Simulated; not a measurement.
# In2S2O6, a composed functional: a self-consistent calculation at fixed positions

Program: an electronic-structure code (development build), plane waves with its own PAW datasets. The cell is a known structure type with other elements put in, then strained and with its atoms displaced. It was generated, and needn't be a real material.

## Input

Lengths are in Å, energies in eV and positions fractional. Keys for the starting density, mixing and convergence are left out.

```yaml
crystal:
  lattice:
    - [4.366579, -0.005897, -0.010005]
    - [-0.007156, 5.279997, 0.001511]
    - [-1.829722, 0.004195, 6.128659]
  atoms:
    - { symbol: In, position: [0.637047, 0.263569, 0.304461] }
    - { symbol: In, position: [0.363434, 0.764886, 0.70351] }
    - { symbol: S, position: [0.059438, 0.744534, 0.183148] }
    - { symbol: S, position: [0.912531, 0.267582, 0.826425] }
    - { symbol: O, position: [0.680589, 0.771972, 0.133123] }
    - { symbol: O, position: [0.300636, 0.261045, 0.872227] }
    - { symbol: O, position: [0.2057, 0.497028, 0.332344] }
    - { symbol: O, position: [0.789276, 0.038439, 0.639468] }
    - { symbol: O, position: [0.780911, 0.484232, 0.667118] }
    - { symbol: O, position: [0.189386, 0.977297, 0.336326] }
kpoints:
  mp_grid: { grid: [3, 2, 2], shift: [0, 0, 0] }
magnetization:
  spin_polarized: false
scf:
  occupations: { method: gaussian, width: 0.1453 }
hamiltonian:
  pseudopotentials: { kind: paw }
  xc: { exchange: pbe, correlation: pbe, exx: { coeff: 0.223 } }
basis:
  ecutwfc: 420
```

## Result

The hybrid ran on the mesh above. Its free energy and density were then corrected to a 4×4×3 mesh, by adding the change that a PBE run showed between the two meshes.

- Free energy: -16404.0160 eV per cell, -1640.4016 eV per atom (its zero depends on the PAW datasets)
- Valence electrons: 74
- k-points at the start of the run: 8
- Spin: not polarised

Electrons near each atom are the smooth valence density's integral over a sphere (radii in Å: In 1.40, S 1.32, O 0.95). The spheres may overlap, only waves up to 11 Å⁻¹ are summed, and the values aren't ionic charges.

| Atom | Electrons |
|---|---|
| In 1 | 11.08 |
| In 2 | 11.15 |
| S 3 | 7.30 |
| S 4 | 7.20 |
| O 5 | 5.75 |
| O 6 | 5.71 |
| O 7 | 5.76 |
| O 8 | 5.72 |
| O 9 | 5.89 |
| O 10 | 5.82 |

Long-wave Fourier components of the smooth valence density, as its integral over the cell times exp(-iG·r), in electrons:

| h k l | d, Å | Re | Im |
|---|---|---|---|
| 0 0 1 | 6.124 | -7.08 | -0.50 |
| 0 1 0 | 5.280 | -0.31 | -1.12 |
| 1 0 0 | 4.181 | -4.09 | 0.56 |
| 1 0 -1 | 4.037 | -0.07 | -0.04 |
| 0 1 1 | 4.000 | -2.66 | 0.88 |
| 0 1 -1 | 3.998 | 1.16 | 0.79 |
| 1 -1 0 | 3.282 | -7.91 | 0.18 |
| 1 1 0 | 3.274 | 8.12 | -0.69 |
| 1 -1 -1 | 3.211 | 19.4 | 2.91 |
| 1 1 -1 | 3.203 | -23.4 | -0.18 |
| 1 0 1 | 3.066 | 0.76 | -1.88 |
| 0 0 2 | 3.062 | -23.1 | 0.23 |
| 1 0 -2 | 2.901 | -11.2 | 0.31 |
| 1 -1 1 | 2.653 | -0.40 | -1.12 |

This state isn't known to be the ground state.
